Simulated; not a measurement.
# PdLi2O2F, HSE06: a self-consistent calculation at fixed positions

Program: an electronic-structure code (development build), plane waves with its own PAW datasets. The cell is a crystal's, with a point defect. It was generated, and needn't be a real material.

## Input

Lengths are in Å, energies in eV and positions fractional. Keys for the starting density, mixing and convergence are left out.

```yaml
crystal:
  lattice:
    - [-0.005122, 3.144284, 0.016385]
    - [3.901298, -0.006439, 0.016693]
    - [1.927214, 1.543165, -4.856954]
  atoms:
    - { symbol: Pd, position: [0.964483, 0.986975, 0.017669], spin: 1.0 }
    - { symbol: Li, position: [0.279968, 0.269385, 0.457948] }
    - { symbol: Li, position: [0.734732, 0.747848, 0.518265] }
    - { symbol: O, position: [0.619064, 0.156926, 0.709602] }
    - { symbol: O, position: [0.358584, 0.846471, 0.27816] }
    - { symbol: F, position: [0.672969, 0.527075, 0.959228] }
kpoints:
  mp_grid: { grid: [6, 5, 4], shift: [0, 0, 0] }
magnetization:
  spin_polarized: true
scf:
  occupations: { method: fermi_dirac, width: 0.1085 }
hamiltonian:
  pseudopotentials: { kind: paw }
  xc: hse06
basis:
  ecutwfc: 420
```

## Result

- Free energy: -9326.3765 eV per cell, -1554.3961 eV per atom (its zero depends on the PAW datasets)
- Energy extrapolated to zero smearing: -9326.3764 eV per cell
- Valence electrons: 43
- k-points at the start of the run: 62
- Spin: collinear
- Total spin moment of the cell: about 1.0 μB

Electrons near each atom are the smooth valence density's integral over a sphere (radii in Å: Pd 1.40, Li 1.40, O 0.95, F 0.96). The spheres may overlap, only waves up to 11 Å⁻¹ are summed, and the values aren't ionic charges. The spin moments are the program's own, from other spheres that don't overlap.

| Atom | Electrons | Spin moment, μB |
|---|---|---|
| Pd 1 | 17.28 | 0.55 |
| Li 2 | 3.36 | 0.00 |
| Li 3 | 3.50 | 0.00 |
| O 4 | 5.63 | 0.09 |
| O 5 | 5.72 | 0.04 |
| F 6 | 6.72 | 0.21 |

Long-wave Fourier components of the smooth valence density, as its integral over the cell times exp(-iG·r), in electrons:

| h k l | d, Å | Re | Im |
|---|---|---|---|
| 0 0 1 | 4.873 | 14.1 | -0.39 |
| 0 1 0 | 3.633 | 12.3 | 2.04 |
| 0 1 1 | 3.611 | 13.3 | -0.72 |
| 1 0 0 | 3.002 | 1.89 | 7.00 |
| 1 0 1 | 2.983 | 2.41 | 4.76 |
| 0 1 -1 | 2.507 | -1.37 | 4.19 |
| 0 1 2 | 2.486 | -0.70 | -3.36 |
| 1 -1 0 | 2.452 | 8.25 | -3.10 |
| 1 1 1 | 2.444 | 7.78 | -3.08 |
| 0 0 2 | 2.437 | 9.63 | 0.14 |
| 1 0 -1 | 2.271 | 14.5 | 7.35 |
| 1 0 2 | 2.248 | 12.2 | 3.47 |
| 1 1 0 | 2.197 | 7.89 | -1.24 |
| 1 -1 -1 | 2.193 | 7.24 | -1.73 |

This state isn't known to be the ground state.
